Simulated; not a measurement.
# Ga2N2, PBE: a self-consistent calculation at fixed positions

Program: an electronic-structure code (development build), plane waves with its own PAW datasets. The cell is strained, with displaced atoms. It was generated, and needn't be a real material.

## Input

Lengths are in Å, energies in eV and positions fractional. Keys for the starting density, mixing and convergence are left out.

```yaml
crystal:
  lattice:
    - [-2.081425, -0.05301, 1.947137]
    - [2.064714, 0.086648, 1.930426]
    - [0.139658, 3.98241, 0.033638]
  atoms:
    - { symbol: Ga, position: [0.012965, 0.976272, 0.49376] }
    - { symbol: Ga, position: [0.530236, 0.485868, 0.022732] }
    - { symbol: "N", position: [0.010071, 0.014113, 0.997266] }
    - { symbol: "N", position: [0.46131, 0.481776, 0.494187] }
kpoints:
  mp_grid: { grid: [6, 6, 5], shift: [0.0, 0.0, 0.5] }
magnetization:
  spin_polarized: false
scf:
  occupations: { method: fermi_dirac }
  lower_state_search: "off"
hamiltonian:
  pseudopotentials: { kind: paw }
  xc: pbe
basis:
  ecutwfc: 420
```

## Result

- Free energy: -8332.2502 eV per cell, -2083.0625 eV per atom (its zero depends on the PAW datasets)
- Energy extrapolated to zero smearing: -8332.2501 eV per cell
- Valence electrons: 36
- k-points at the start of the run: 92
- Spin: not polarised

Electrons near each atom are the smooth valence density's integral over a sphere (radii in Å: Ga 1.40, N 1.02). The spheres may overlap, only waves up to 11 Å⁻¹ are summed, and the values aren't ionic charges.

| Atom | Electrons |
|---|---|
| Ga 1 | 13.49 |
| Ga 2 | 13.47 |
| N 3 | 5.25 |
| N 4 | 5.29 |

Long-wave Fourier components of the smooth valence density, as its integral over the cell times exp(-iG·r), in electrons:

| h k l | d, Å | Re | Im |
|---|---|---|---|
| 0 0 1 | 3.975 | -0.10 | -1.95 |
| 1 0 0 | 2.842 | 0.22 | -0.08 |
| 0 1 0 | 2.817 | -0.06 | -0.16 |
| 0 1 1 | 2.365 | -10.0 | -0.83 |
| 1 0 -1 | 2.351 | -10.1 | 1.67 |
| 1 0 1 | 2.276 | -9.74 | 3.46 |
| 0 1 -1 | 2.236 | -9.79 | -2.66 |
| 1 -1 0 | 2.069 | 18.4 | -3.27 |
| 0 0 2 | 1.988 | 17.8 | -1.19 |
| 1 1 0 | 1.938 | 17.5 | 0.18 |
| 1 -1 -1 | 1.889 | 0.18 | 0.73 |
| 1 -1 1 | 1.786 | -0.43 | -1.63 |
| 1 1 1 | 1.754 | -0.04 | -3.07 |
| 1 1 -1 | 1.730 | 0.05 | -0.68 |

This state isn't known to be the ground state.
